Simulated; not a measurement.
# PbI2F2, PBE: a self-consistent calculation at fixed positions

Program: an electronic-structure code (development build), plane waves with its own PAW datasets. The cell is a crystal's, with a point defect. It was generated, and needn't be a real material.

## Input

Lengths are in Å, energies in eV and positions fractional. Keys for the starting density, mixing and convergence are left out.

```yaml
crystal:
  lattice:
    - [4.273266, 0.00852, -0.129512]
    - [0.00852, 4.33282, -0.023947]
    - [-0.268962, -0.049731, 9.195328]
  atoms:
    - { symbol: Pb, position: [0.71639, 0.803531, 0.870294] }
    - { symbol: I, position: [0.273382, 0.236796, 0.698237] }
    - { symbol: I, position: [0.760819, 0.711441, 0.324304] }
    - { symbol: F, position: [0.734122, 0.251794, 0.983762] }
    - { symbol: F, position: [0.241028, 0.710934, 0.021321] }
kpoints:
  mp_grid: { grid: [4, 4, 2], shift: [0.0, 0.0, 0.5] }
magnetization:
  spin_polarized: false
scf:
  occupations: { method: fermi_dirac }
  lower_state_search: "off"
hamiltonian:
  pseudopotentials: { kind: paw }
  xc: pbe
basis:
  ecutwfc: 420
```

## Result

- Free energy: -28547.5285 eV per cell, -5709.5057 eV per atom (its zero depends on the PAW datasets)
- Energy extrapolated to zero smearing: -28547.4043 eV per cell
- Valence electrons: 62
- k-points at the start of the run: 16
- Spin: not polarised

Electrons near each atom are the smooth valence density's integral over a sphere (radii in Å: Pb 1.40, I 1.40, F 0.96). The spheres may overlap, only waves up to 11 Å⁻¹ are summed, and the values aren't ionic charges.

| Atom | Electrons |
|---|---|
| Pb 1 | 11.75 |
| I 2 | 15.01 |
| I 3 | 14.80 |
| F 4 | 6.63 |
| F 5 | 6.56 |

Long-wave Fourier components of the smooth valence density, as its integral over the cell times exp(-iG·r), in electrons:

| h k l | d, Å | Re | Im |
|---|---|---|---|
| 0 0 1 | 9.183 | 10.3 | 9.90 |
| 0 0 2 | 4.591 | -6.52 | 12.3 |
| 0 1 0 | 4.333 | -0.37 | 8.56 |
| 1 0 0 | 4.268 | -3.33 | 9.43 |
| 1 0 -1 | 3.961 | -15.7 | 8.51 |
| 0 1 -1 | 3.935 | -15.6 | -1.71 |
| 0 1 1 | 3.902 | 18.5 | 10.2 |
| 1 0 1 | 3.785 | 12.6 | 0.47 |
| 1 0 -2 | 3.223 | 26.1 | 1.94 |
| 0 1 -2 | 3.168 | 18.6 | 1.22 |
| 0 1 2 | 3.134 | -20.0 | 1.84 |
| 0 0 3 | 3.061 | 23.0 | 0.17 |
| 1 1 0 | 3.046 | -16.9 | 1.94 |
| 1 0 2 | 3.037 | -23.5 | 1.26 |

This state isn't known to be the ground state.
